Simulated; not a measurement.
# GaTiCo2, PBE: a self-consistent calculation at fixed positions

Program: an electronic-structure code (development build), plane waves with its own PAW datasets. The cell is strained, with displaced atoms. It was generated, and needn't be a real material.

## Input

Lengths are in Å, energies in eV and positions fractional. Keys for the starting density, mixing and convergence are left out.

```yaml
crystal:
  lattice:
    - [-0.005486, 3.005729, 2.962421]
    - [3.007547, -0.002695, 2.95963]
    - [3.003443, 2.998835, 0.001408]
  atoms:
    - { symbol: Ga, position: [0.014221, 0.971353, 0.981778] }
    - { symbol: Ti, position: [0.517257, 0.505986, 0.484646] }
    - { symbol: Co, position: [0.268001, 0.228763, 0.267064] }
    - { symbol: Co, position: [0.790849, 0.752757, 0.71603] }
kpoints:
  mp_grid: { grid: [5, 5, 5], shift: [0.5, 0.0, 0.5] }
magnetization:
  spin_polarized: false
scf:
  occupations: { method: fermi_dirac }
  lower_state_search: "off"
hamiltonian:
  pseudopotentials: { kind: paw }
  xc: pbe
basis:
  ecutwfc: 420
```

## Result

- Free energy: -16536.7361 eV per cell, -4134.1840 eV per atom (its zero depends on the PAW datasets)
- Energy extrapolated to zero smearing: -16536.6737 eV per cell
- Valence electrons: 59
- k-points at the start of the run: 63
- Spin: not polarised

Electrons near each atom are the smooth valence density's integral over a sphere (radii in Å: Ga 1.40, Ti 1.40, Co 1.39). The spheres may overlap, only waves up to 11 Å⁻¹ are summed, and the values aren't ionic charges.

| Atom | Electrons |
|---|---|
| Ga 1 | 12.43 |
| Ti 2 | 11.11 |
| Co 3 | 16.85 |
| Co 4 | 16.84 |

Long-wave Fourier components of the smooth valence density, as the integral over the cell of the density times exp(-iG·r), in electrons:

| h k l | d, Å | Re | Im |
|---|---|---|---|
| 1 0 0 | 3.459 | 3.62 | -0.36 |
| 0 1 0 | 3.455 | 3.59 | 2.18 |
| 1 1 1 | 3.451 | 1.85 | 2.37 |
| 0 0 1 | 3.448 | -2.67 | 0.11 |
| 0 1 1 | 3.008 | -9.05 | 0.28 |
| 1 0 1 | 3.004 | -8.57 | 3.48 |
| 1 1 0 | 2.960 | -8.50 | 2.92 |
| 1 -1 0 | 2.129 | 31.6 | -7.13 |
| 1 1 2 | 2.122 | 31.8 | 2.10 |
| 1 0 -1 | 2.111 | 30.9 | -7.08 |
| 2 1 1 | 2.110 | 31.4 | -5.07 |
| 1 2 1 | 2.110 | 31.6 | 1.95 |
| 0 1 -1 | 2.107 | 31.6 | -0.11 |
| 1 -1 -1 | 1.813 | -0.80 | -0.90 |

This state isn't known to be the ground state. Spin polarisation was switched off, and a magnetic state may lie much lower.
